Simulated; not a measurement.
# B3N6SmLa4, PBE: a self-consistent calculation at fixed positions

Program: an electronic-structure code (development build), plane waves with its own PAW datasets. The cell is a known structure type with other elements put in, then strained and with its atoms displaced. It was generated, and needn't be a real material.

## Input

Lengths are in Å, energies in eV and positions fractional. Keys for the starting density, mixing and convergence are left out.

```yaml
crystal:
  lattice:
    - [-3.924774, 3.825988, 4.050543]
    - [3.769645, -3.660004, 3.729431]
    - [3.901705, 3.636935, -3.884559]
  atoms:
    - { symbol: B, position: [0.965515, 0.509372, 0.464888] }
    - { symbol: B, position: [0.477422, 0.981491, 0.504174] }
    - { symbol: B, position: [0.500508, 0.492636, 0.018696] }
    - { symbol: "N", position: [0.008347, 0.310601, 0.312583] }
    - { symbol: "N", position: [0.321524, 0.961219, 0.299773] }
    - { symbol: "N", position: [0.998345, 0.673946, 0.638725] }
    - { symbol: "N", position: [0.679926, 0.002003, 0.674883] }
    - { symbol: "N", position: [0.340603, 0.326754, 0.000895] }
    - { symbol: "N", position: [0.635759, 0.668186, 0.964511] }
    - { symbol: Sm, position: [0.999927, 0.994308, 0.977439] }
    - { symbol: La, position: [0.501744, 0.529165, 0.514638] }
    - { symbol: La, position: [0.481703, 0.026604, 0.967499] }
    - { symbol: La, position: [0.015733, 0.995413, 0.506545] }
    - { symbol: La, position: [0.988252, 0.508955, 0.046532] }
kpoints:
  mp_grid: { grid: [3, 4, 4], shift: [0.0, 0.5, 0.5] }
magnetization:
  spin_polarized: false
scf:
  occupations: { method: fermi_dirac }
  lower_state_search: "off"
hamiltonian:
  pseudopotentials: { kind: paw }
  xc: pbe
basis:
  ecutwfc: 420
```

## Result

- Free energy: -36023.0764 eV per cell, -2573.0769 eV per atom (its zero depends on the PAW datasets)
- Energy extrapolated to zero smearing: -36022.6665 eV per cell
- Valence electrons: 99
- k-points at the start of the run: 24
- Spin: not polarised

Electrons near each atom are the smooth valence density's integral over a sphere (radii in Å: B 1.15, N 1.02, Sm 1.40, La 1.40). The spheres may overlap, only waves up to 11 Å⁻¹ are summed, and the values aren't ionic charges.

| Atom | Electrons |
|---|---|
| B 1 | 4.51 |
| B 2 | 4.63 |
| B 3 | 4.64 |
| N 4 | 4.91 |
| N 5 | 5.14 |
| N 6 | 5.32 |
| N 7 | 5.13 |
| N 8 | 5.33 |
| N 9 | 4.95 |
| Sm 10 | 14.00 |
| La 11 | 8.30 |
| La 12 | 8.32 |
| La 13 | 8.32 |
| La 14 | 8.35 |

Long-wave Fourier components of the smooth valence density, as its integral over the cell times exp(-iG·r), in electrons:

| h k l | d, Å | Re | Im |
|---|---|---|---|
| 1 0 -1 | 5.570 | 10.1 | 3.20 |
| 1 0 0 | 5.501 | 10.4 | -1.39 |
| 1 -1 0 | 5.359 | 11.4 | -2.80 |
| 0 1 0 | 5.351 | 11.5 | 2.36 |
| 0 0 1 | 5.333 | 10.9 | 1.43 |
| 0 1 -1 | 5.267 | 11.1 | -9.35 |
| 1 1 -1 | 3.885 | 5.38 | -0.68 |
| 1 -1 -1 | 3.833 | 5.14 | -6.34 |
| 1 -1 1 | 3.729 | 5.11 | 2.66 |
| 2 0 -1 | 3.237 | -2.27 | 1.36 |
| 2 -1 -1 | 3.193 | -5.11 | 0.94 |
| 2 -1 0 | 3.149 | -3.96 | -1.55 |
| 1 1 0 | 3.145 | -0.86 | -1.77 |
| 1 1 -2 | 3.135 | -3.06 | -0.53 |

This state isn't known to be the ground state.
